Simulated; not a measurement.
# Tl2B2P6, PBE: a self-consistent calculation at fixed positions

Program: an electronic-structure code (development build), plane waves with its own PAW datasets. The cell is a known structure type with other elements put in, at an estimated volume. It was generated, and needn't be a real material.

## Input

Lengths are in Å, energies in eV and positions fractional. Keys for the starting density, mixing and convergence are left out.

```yaml
crystal:
  lattice:
    - [5.682539, 0.0, 0.0]
    - [-2.841269, 4.92123, 0.0]
    - [-2.841269, 1.64041, 5.83259]
  atoms:
    - { symbol: Tl, position: [0.0, 0.0, 0.0] }
    - { symbol: Tl, position: [0.5, 0.5, 0.5] }
    - { symbol: B, position: [0.25, 0.75, 0.75] }
    - { symbol: B, position: [0.75, 0.25, 0.25] }
    - { symbol: P, position: [0.94064, 0.75, 0.75] }
    - { symbol: P, position: [0.25, 0.44064, 0.75] }
    - { symbol: P, position: [0.55936, 0.05936, 0.75] }
    - { symbol: P, position: [0.05936, 0.25, 0.25] }
    - { symbol: P, position: [0.75, 0.55936, 0.25] }
    - { symbol: P, position: [0.44064, 0.94064, 0.25] }
kpoints:
  mp_grid: { grid: [4, 4, 3], shift: [0.5, 0.5, 0.5] }
magnetization:
  spin_polarized: false
scf:
  occupations: { method: fermi_dirac }
  lower_state_search: "off"
hamiltonian:
  pseudopotentials: { kind: paw }
  xc: pbe
basis:
  ecutwfc: 420
```

## Result

- Free energy: -27723.1226 eV per cell, -2772.3123 eV per atom (its zero depends on the PAW datasets)
- Energy extrapolated to zero smearing: -27723.0350 eV per cell
- Valence electrons: 62
- k-points at the start of the run: 16
- Spin: not polarised

Electrons near each atom are the smooth valence density's integral over a sphere (radii in Å: Tl 1.40, B 1.15, P 1.39). The spheres may overlap, only waves up to 11 Å⁻¹ are summed, and the values aren't ionic charges.

| Atom | Electrons |
|---|---|
| Tl 1 | 11.86 |
| Tl 2 | 11.86 |
| B 3 | 3.66 |
| B 4 | 3.66 |
| P 5 | 4.88 |
| P 6 | 4.88 |
| P 7 | 4.88 |
| P 8 | 4.88 |
| P 9 | 4.88 |
| P 10 | 4.88 |

Long-wave Fourier components of the smooth valence density, as its integral over the cell times exp(-iG·r), in electrons:

| h k l | d, Å | Re | Im |
|---|---|---|---|
| 1 0 -1 | 4.289 | 12.6 | 0.00 |
| 1 -1 0 | 4.289 | 12.6 | 0.00 |
| 0 1 1 | 4.289 | 12.6 | 0.00 |
| 0 1 -1 | 3.269 | 19.3 | 0.00 |
| 1 -1 -2 | 3.269 | 19.3 | 0.00 |
| 1 0 1 | 3.269 | 19.3 | 0.00 |
| 0 0 2 | 2.916 | 0.73 | 0.00 |
| 1 1 0 | 2.841 | 11.1 | 0.00 |
| 1 -2 -1 | 2.841 | 11.1 | 0.00 |
| 2 -1 -1 | 2.841 | 11.1 | 0.00 |
| 1 1 -1 | 2.554 | 5.93 | 0.00 |
| 1 -2 -2 | 2.554 | 5.94 | 0.00 |
| 1 1 1 | 2.554 | -5.93 | 0.00 |
| 1 -2 0 | 2.554 | -5.93 | 0.00 |

This state isn't known to be the ground state.
